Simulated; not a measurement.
# Au4Tb4Mg4, PBE: a self-consistent calculation at fixed positions

Program: an electronic-structure code (development build), plane waves with its own PAW datasets. The cell is a known structure type with other elements put in, then strained and with its atoms displaced. It was generated, and needn't be a real material.

## Input

Lengths are in Å, energies in eV and positions fractional. Keys for the starting density, mixing and convergence are left out.

```yaml
crystal:
  lattice:
    - [7.739257, -0.167868, -0.31309]
    - [-0.099166, 4.407802, 0.054022]
    - [-0.3666, 0.107078, 8.951515]
  atoms:
    - { symbol: Au, position: [0.305938, 0.306907, 0.351449] }
    - { symbol: Au, position: [0.254991, 0.746661, 0.889377] }
    - { symbol: Au, position: [0.74082, 0.219421, 0.110686] }
    - { symbol: Au, position: [0.769011, 0.780781, 0.658392] }
    - { symbol: Tb, position: [0.995673, 0.229191, 0.686029] }
    - { symbol: Tb, position: [0.489984, 0.784607, 0.167114] }
    - { symbol: Tb, position: [0.513815, 0.25661, 0.832566] }
    - { symbol: Tb, position: [0.962359, 0.786401, 0.312618] }
    - { symbol: Mg, position: [0.121923, 0.254909, 0.070021] }
    - { symbol: Mg, position: [0.388452, 0.730503, 0.603673] }
    - { symbol: Mg, position: [0.67937, 0.352988, 0.395326] }
    - { symbol: Mg, position: [0.865663, 0.679112, 0.992481] }
kpoints:
  mp_grid: { grid: [3, 4, 2], shift: [0.0, 0.0, 0.5] }
magnetization:
  spin_polarized: false
scf:
  occupations: { method: fermi_dirac }
  lower_state_search: "off"
hamiltonian:
  pseudopotentials: { kind: paw }
  xc: pbe
basis:
  ecutwfc: 420
```

## Result

- Free energy: -100052.6674 eV per cell, -8337.7223 eV per atom (its zero depends on the PAW datasets)
- Energy extrapolated to zero smearing: -100050.9218 eV per cell
- Valence electrons: 192
- k-points at the start of the run: 12
- Spin: not polarised

Electrons near each atom are the smooth valence density's integral over a sphere (radii in Å: Au 1.40, Tb 1.40, Mg 1.40). The spheres may overlap, only waves up to 11 Å⁻¹ are summed, and the values aren't ionic charges.

| Atom | Electrons |
|---|---|
| Au 1 | 17.78 |
| Au 2 | 17.86 |
| Au 3 | 18.03 |
| Au 4 | 17.89 |
| Tb 5 | 16.89 |
| Tb 6 | 16.90 |
| Tb 7 | 16.86 |
| Tb 8 | 16.84 |
| Mg 9 | 8.97 |
| Mg 10 | 8.87 |
| Mg 11 | 8.97 |
| Mg 12 | 9.13 |

Long-wave Fourier components of the smooth valence density, as its integral over the cell times exp(-iG·r), in electrons:

| h k l | d, Å | Re | Im |
|---|---|---|---|
| 0 0 1 | 8.928 | 14.0 | -3.07 |
| 1 0 0 | 7.715 | -4.17 | 8.80 |
| 1 0 -1 | 6.085 | -8.66 | -4.65 |
| 1 0 1 | 5.618 | -5.74 | 0.76 |
| 0 0 2 | 4.464 | -22.9 | -5.11 |
| 0 1 0 | 4.404 | -1.84 | 1.19 |
| 1 0 -2 | 4.006 | -31.9 | 6.00 |
| 0 1 1 | 3.984 | -0.53 | 1.75 |
| 0 1 -1 | 3.916 | 7.65 | -2.99 |
| 1 -1 0 | 3.897 | 3.73 | 2.85 |
| 2 0 0 | 3.857 | -3.80 | 19.7 |
| 1 1 0 | 3.756 | 5.43 | 6.71 |
| 1 0 2 | 3.736 | 33.8 | -9.10 |
| 1 -1 -1 | 3.652 | -21.5 | 2.52 |

This state isn't known to be the ground state.
